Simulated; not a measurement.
# Rb2NaCrF6, LDA: a self-consistent calculation at fixed positions

Program: an electronic-structure code (development build), plane waves with its own PAW datasets. The cell is a slab in vacuum. It was generated, and needn't be a real material.

## Input

Lengths are in Å, energies in eV and positions fractional. Keys for the starting density, mixing and convergence are left out.

```yaml
crystal:
  lattice:
    - [6.030816, 0.0, 0.0]
    - [3.128799, -5.213699, 0.0]
    - [0.0, 0.0, 20.87844846]
  atoms:
    - { symbol: Rb, position: [0.297559, 0.288415, 0.41949258] }
    - { symbol: Rb, position: [0.929792, 0.981939, 0.53183477] }
    - { symbol: Na, position: [0.604624, 0.648167, 0.47568963] }
    - { symbol: Cr, position: [0.250357, 0.322291, 0.59288163] }
    - { symbol: F, position: [0.80124, 0.304628, 0.41022392] }
    - { symbol: F, position: [0.41628, 0.472725, 0.53903831] }
    - { symbol: F, position: [0.420304, 0.99677, 0.53555136] }
    - { symbol: F, position: [0.795965, 0.802758, 0.41275381] }
    - { symbol: F, position: [0.274741, 0.799102, 0.40711838] }
    - { symbol: F, position: [0.968626, 0.492059, 0.53580616] }
kpoints:
  mp_grid: { grid: [4, 4, 1], shift: [0.5, 0.0, 0.0] }
magnetization:
  spin_polarized: false
scf:
  occupations: { method: fermi_dirac }
  lower_state_search: "off"
hamiltonian:
  pseudopotentials: { kind: paw }
  xc: lda
efield:
  axis: 3
  dipole_correction: true
  amplitude: -0.051
basis:
  ecutwfc: 420
```

## Result

- Free energy: -15891.7532 eV per cell, -1589.1753 eV per atom (its zero depends on the PAW datasets)
- Energy extrapolated to zero smearing: -15891.4191 eV per cell
- Valence electrons: 83
- k-points at the start of the run: 8
- Spin: not polarised

Electrons near each atom are the smooth valence density's integral over a sphere (radii in Å: Rb 1.40, Na 1.40, Cr 1.40, F 0.96). The spheres may overlap, only waves up to 11 Å⁻¹ are summed, and the values aren't ionic charges.

| Atom | Electrons |
|---|---|
| Rb 1 | 7.43 |
| Rb 2 | 7.43 |
| Na 3 | 8.53 |
| Cr 4 | 13.22 |
| F 5 | 6.50 |
| F 6 | 6.62 |
| F 7 | 6.62 |
| F 8 | 6.51 |
| F 9 | 6.49 |
| F 10 | 6.65 |

Long-wave Fourier components of the smooth valence density, as the integral over the cell of the density times exp(-iG·r), in electrons:

| h k l | d, Å | Re | Im |
|---|---|---|---|
| 0 0 1 | 20.878 | -74.7 | -2.92 |
| 0 0 2 | 10.439 | 52.9 | 3.97 |
| 0 0 3 | 6.960 | -24.9 | -1.90 |
| 1 1 0 | 5.269 | -12.1 | 0.37 |
| 0 0 4 | 5.220 | -0.64 | -3.30 |
| 0 1 0 | 5.214 | -9.42 | -4.89 |
| 1 0 0 | 5.171 | -4.30 | -9.53 |
| 1 1 1 | 5.109 | 5.67 | -6.30 |
| 1 1 -1 | 5.109 | 15.3 | 7.07 |
| 0 1 1 | 5.058 | 15.8 | 0.57 |
| 0 1 -1 | 5.058 | 1.27 | 6.08 |
| 1 0 1 | 5.019 | 12.3 | 7.71 |
| 1 0 -1 | 5.019 | -3.51 | 7.28 |
| 1 1 2 | 4.704 | 1.88 | 8.49 |

This state isn't known to be the ground state. Spin polarisation was switched off, and a magnetic state may lie much lower.
